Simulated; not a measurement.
# Ge2Mn6C2, PBE: a self-consistent calculation at fixed positions

Program: an electronic-structure code (development build), plane waves with its own PAW datasets. The cell is strained, with displaced atoms. It was generated, and needn't be a real material.

## Input

Lengths are in Å, energies in eV and positions fractional. Keys for the starting density, mixing and convergence are left out.

```yaml
crystal:
  lattice:
    - [0.017361, 5.393411, -0.116991]
    - [5.372873, 0.017361, 0.00777]
    - [2.689291, 2.793107, -4.153021]
  atoms:
    - { symbol: Ge, position: [0.746035, 0.255914, 0.508081] }
    - { symbol: Ge, position: [0.235952, 0.747004, 0.500634] }
    - { symbol: Mn, position: [0.695796, 0.192008, 0.02552] }
    - { symbol: Mn, position: [0.190725, 0.323325, 0.997873] }
    - { symbol: Mn, position: [0.28269, 0.797487, 0.024918] }
    - { symbol: Mn, position: [0.817861, 0.708855, 0.979356] }
    - { symbol: C, position: [0.989539, 0.997747, 0.005959] }
    - { symbol: C, position: [0.511903, 0.489339, 0.996192] }
    - { symbol: Mn, position: [0.249144, 0.263126, 0.490134] }
    - { symbol: Mn, position: [0.749341, 0.761294, 0.49169] }
kpoints:
  mp_grid: { grid: [4, 4, 5], shift: [0.5, 0.0, 0.0] }
magnetization:
  spin_polarized: false
scf:
  occupations: { method: fermi_dirac }
  lower_state_search: "off"
hamiltonian:
  pseudopotentials: { kind: paw }
  xc: pbe
basis:
  ecutwfc: 420
```

## Result

- Free energy: -32484.2535 eV per cell, -3248.4253 eV per atom (its zero depends on the PAW datasets)
- Energy extrapolated to zero smearing: -32483.9740 eV per cell
- Valence electrons: 126
- k-points at the start of the run: 40
- Spin: not polarised

Electrons near each atom are the smooth valence density's integral over a sphere (radii in Å: Ge 1.40, Mn 1.40, C 1.06). The spheres may overlap, only waves up to 11 Å⁻¹ are summed, and the values aren't ionic charges.

| Atom | Electrons |
|---|---|
| Ge 1 | 13.05 |
| Ge 2 | 13.21 |
| Mn 3 | 15.29 |
| Mn 4 | 15.01 |
| Mn 5 | 14.99 |
| Mn 6 | 15.12 |
| C 7 | 4.19 |
| C 8 | 4.13 |
| Mn 9 | 14.81 |
| Mn 10 | 14.88 |

Long-wave Fourier components of the smooth valence density, as its integral over the cell times exp(-iG·r), in electrons:

| h k l | d, Å | Re | Im |
|---|---|---|---|
| 1 0 1 | 4.594 | 0.30 | 1.22 |
| 0 1 0 | 4.499 | -1.41 | 1.04 |
| 0 1 1 | 4.486 | -0.93 | -1.13 |
| 1 0 0 | 4.416 | 3.77 | -0.26 |
| 0 0 1 | 4.096 | 7.53 | -2.95 |
| 1 1 1 | 3.818 | 3.47 | -0.40 |
| 1 -1 0 | 3.793 | 0.97 | 0.68 |
| 1 1 2 | 2.833 | -0.95 | -4.77 |
| 1 -1 1 | 2.829 | -1.56 | 2.41 |
| 1 1 0 | 2.754 | -0.48 | 6.65 |
| 1 -1 -1 | 2.739 | -3.05 | -2.69 |
| 2 0 1 | 2.695 | 10.5 | 2.91 |
| 0 2 1 | 2.686 | 12.5 | 0.86 |
| 1 0 2 | 2.479 | 1.90 | 1.87 |

This state isn't known to be the ground state.
